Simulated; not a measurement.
# CaMgC2O6B, a composed functional: a self-consistent calculation at fixed positions

Program: an electronic-structure code (development build), plane waves with its own PAW datasets. The cell is a crystal's, with a point defect. It was generated, and needn't be a real material.

## Input

Lengths are in Å, energies in eV and positions fractional. Keys for the starting density, mixing and convergence are left out.

```yaml
crystal:
  lattice:
    - [2.486925, 4.273589, 0.004056]
    - [-2.512079, 4.288112, 0.006425]
    - [-2.506323, 1.440924, 5.459173]
  atoms:
    - { symbol: Ca, position: [0.998882, 0.000657, 0.002978] }
    - { symbol: Mg, position: [0.503809, 0.999327, 0.501417] }
    - { symbol: C, position: [0.242689, 0.51966, 0.732322] }
    - { symbol: C, position: [0.756028, 0.490157, 0.269214] }
    - { symbol: O, position: [0.48224, 0.24375, 0.730054] }
    - { symbol: O, position: [0.271377, 0.768625, 0.732243] }
    - { symbol: O, position: [0.958303, 0.545722, 0.730145] }
    - { symbol: O, position: [0.511974, 0.767065, 0.266999] }
    - { symbol: O, position: [0.722389, 0.235881, 0.26518] }
    - { symbol: O, position: [0.041073, 0.450083, 0.267402] }
    - { symbol: B, position: [0.998805, 0.258157, 0.542183] }
kpoints:
  mp_grid: { grid: [4, 5, 4], shift: [0.5, 0.5, 0.5] }
magnetization:
  spin_polarized: false
scf:
  occupations: { method: fermi_dirac }
  lower_state_search: "off"
hamiltonian:
  pseudopotentials: { kind: paw }
  xc: { exchange: r2scan, correlation: pbe }
total_charge: -2
basis:
  ecutwfc: 500
```

## Result

- Free energy: -7799.0685 eV per cell, -709.0062 eV per atom (its zero depends on the PAW datasets)
- Energy extrapolated to zero smearing: -7799.0129 eV per cell
- Valence electrons: 69
- k-points at the start of the run: 40
- Spin: not polarised

Electrons near each atom are the smooth valence density's integral over a sphere (radii in Å: Ca 1.40, Mg 1.40, C 1.06, O 0.95, B 1.15). The spheres may overlap, only waves up to 11 Å⁻¹ are summed, and the values aren't ionic charges.

| Atom | Electrons |
|---|---|
| Ca 1 | 8.63 |
| Mg 2 | 9.49 |
| C 3 | 5.77 |
| C 4 | 5.93 |
| O 5 | 6.04 |
| O 6 | 6.05 |
| O 7 | 6.00 |
| O 8 | 6.07 |
| O 9 | 6.00 |
| O 10 | 6.09 |
| B 11 | 3.37 |

Long-wave Fourier components of the smooth valence density, as its integral over the cell times exp(-iG·r), in electrons:

| h k l | d, Å | Re | Im |
|---|---|---|---|
| 0 0 1 | 5.456 | -7.46 | 0.68 |
| 0 1 1 | 4.186 | -2.12 | 1.61 |
| 1 0 0 | 4.165 | -0.74 | 0.14 |
| 1 1 0 | 4.139 | -2.72 | -1.99 |
| 0 1 0 | 3.823 | 1.36 | -2.14 |
| 1 0 -1 | 3.810 | -0.71 | -0.86 |
| 1 1 1 | 3.797 | 2.43 | 1.71 |
| 0 1 2 | 2.977 | 22.8 | -1.42 |
| 1 0 1 | 2.967 | 22.9 | 0.36 |
| 1 1 -1 | 2.954 | 23.3 | 1.34 |
| 0 0 2 | 2.728 | -15.3 | -1.41 |
| 0 1 -1 | 2.608 | 1.78 | 1.35 |
| 1 0 -2 | 2.606 | 2.70 | 1.01 |
| 1 1 2 | 2.603 | 1.28 | -0.66 |

This state isn't known to be the ground state.
